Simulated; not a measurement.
# Ti10Se16Tl2, PBE: a self-consistent calculation at fixed positions

Program: an electronic-structure code (development build), plane waves with its own PAW datasets. The cell is a slab in vacuum. It was generated, and needn't be a real material.

## Input

Lengths are in Å, energies in eV and positions fractional. Keys for the starting density, mixing and convergence are left out.

```yaml
crystal:
  lattice:
    - [9.047994, 0.0, 0.0]
    - [1.953039, -9.158694, 0.0]
    - [0.0, 0.0, 23.78547165]
  atoms:
    - { symbol: Ti, position: [0.490091, 0.384962, 0.47106795] }
    - { symbol: Ti, position: [0.475529, 0.463336, 0.61736563] }
    - { symbol: Ti, position: [0.483008, 0.705138, 0.37724689] }
    - { symbol: Ti, position: [0.464893, 0.79059, 0.51787148] }
    - { symbol: Ti, position: [0.842623, 0.596386, 0.38519789] }
    - { symbol: Ti, position: [0.829739, 0.671207, 0.52977513] }
    - { symbol: Ti, position: [0.134658, 0.480854, 0.4703056] }
    - { symbol: Ti, position: [0.122069, 0.565316, 0.61201545] }
    - { symbol: Se, position: [0.982654, 0.343722, 0.39906416] }
    - { symbol: Se, position: [0.979342, 0.427165, 0.54918654] }
    - { symbol: Se, position: [0.984745, 0.736934, 0.44446941] }
    - { symbol: Se, position: [0.971045, 0.818985, 0.58759126] }
    - { symbol: Se, position: [0.687253, 0.849818, 0.357361] }
    - { symbol: Se, position: [0.674281, 0.927829, 0.50804849] }
    - { symbol: Se, position: [0.313815, 0.216704, 0.49021204] }
    - { symbol: Se, position: [0.277305, 0.305104, 0.63472379] }
    - { symbol: Ti, position: [0.501399, 0.028948, 0.42720797] }
    - { symbol: Ti, position: [0.458879, 0.124399, 0.56885842] }
    - { symbol: Se, position: [0.643747, 0.577309, 0.46194029] }
    - { symbol: Se, position: [0.629611, 0.657557, 0.60427465] }
    - { symbol: Se, position: [0.322128, 0.506502, 0.39099968] }
    - { symbol: Se, position: [0.318177, 0.601166, 0.53850829] }
    - { symbol: Se, position: [0.680021, 0.211852, 0.41031285] }
    - { symbol: Se, position: [0.654122, 0.280682, 0.55841702] }
    - { symbol: Se, position: [0.307831, 0.877726, 0.43470811] }
    - { symbol: Se, position: [0.301636, 0.964056, 0.58653721] }
    - { symbol: Tl, position: [0.992789, 0.069166, 0.4992346] }
    - { symbol: Tl, position: [0.966032, 0.170696, 0.642639] }
kpoints:
  mp_grid: { grid: [2, 2, 1], shift: [0.0, 0.5, 0.0] }
magnetization:
  spin_polarized: false
scf:
  occupations: { method: fermi_dirac, width: 0.0155 }
  lower_state_search: "off"
hamiltonian:
  pseudopotentials: { kind: paw }
  xc: pbe
efield:
  axis: 3
  dipole_correction: true
basis:
  ecutwfc: 420
```

## Result

- Free energy: -135411.4175 eV per cell, -4836.1221 eV per atom (its zero depends on the PAW datasets)
- Energy extrapolated to zero smearing: -135411.4028 eV per cell
- Valence electrons: 402
- k-points at the start of the run: 2
- Spin: not polarised

Electrons near each atom are the smooth valence density's integral over a sphere (radii in Å: Ti 1.40, Se 1.40, Tl 1.40). The spheres may overlap, only waves up to 11 Å⁻¹ are summed, and the values aren't ionic charges.

| Atom | Electrons |
|---|---|
| Ti 1 | 10.98 |
| Ti 2 | 10.84 |
| Ti 3 | 10.83 |
| Ti 4 | 11.08 |
| Ti 5 | 10.85 |
| Ti 6 | 11.07 |
| Ti 7 | 10.92 |
| Ti 8 | 10.83 |
| Se 9 | 14.98 |
| Se 10 | 15.21 |
| Se 11 | 15.09 |
| Se 12 | 15.04 |
| Se 13 | 15.03 |
| Se 14 | 15.16 |
| Se 15 | 15.25 |
| Se 16 | 15.06 |
| Ti 17 | 10.86 |
| Ti 18 | 11.10 |
| Se 19 | 15.23 |
| Se 20 | 15.07 |
| Se 21 | 15.06 |
| Se 22 | 15.22 |
| Se 23 | 14.95 |
| Se 24 | 15.11 |
| Se 25 | 15.20 |
| Se 26 | 15.12 |
| Tl 27 | 11.12 |
| Tl 28 | 11.11 |

Long-wave Fourier components of the smooth valence density, as the integral over the cell of the density times exp(-iG·r), in electrons:

| h k l | d, Å | Re | Im |
|---|---|---|---|
| 0 0 1 | 23.785 | -345 | 4.77 |
| 0 0 2 | 11.893 | 205 | -6.56 |
| 0 1 0 | 9.159 | -38.9 | 18.6 |
| 1 0 0 | 8.849 | -34.9 | -3.13 |
| 0 1 1 | 8.547 | 51.4 | -17.5 |
| 0 1 -1 | 8.547 | 12.1 | -16.5 |
| 1 0 1 | 8.294 | 54.0 | 13.9 |
| 1 0 -1 | 8.294 | 8.19 | -7.05 |
| 0 0 3 | 7.928 | -52.0 | 5.02 |
| 0 1 2 | 7.256 | -34.6 | 11.6 |
| 0 1 -2 | 7.256 | 7.77 | 13.3 |
| 1 1 0 | 7.153 | -36.8 | 6.79 |
| 1 0 2 | 7.099 | -50.0 | -16.0 |
| 1 0 -2 | 7.099 | 7.36 | 8.96 |

This state isn't known to be the ground state.
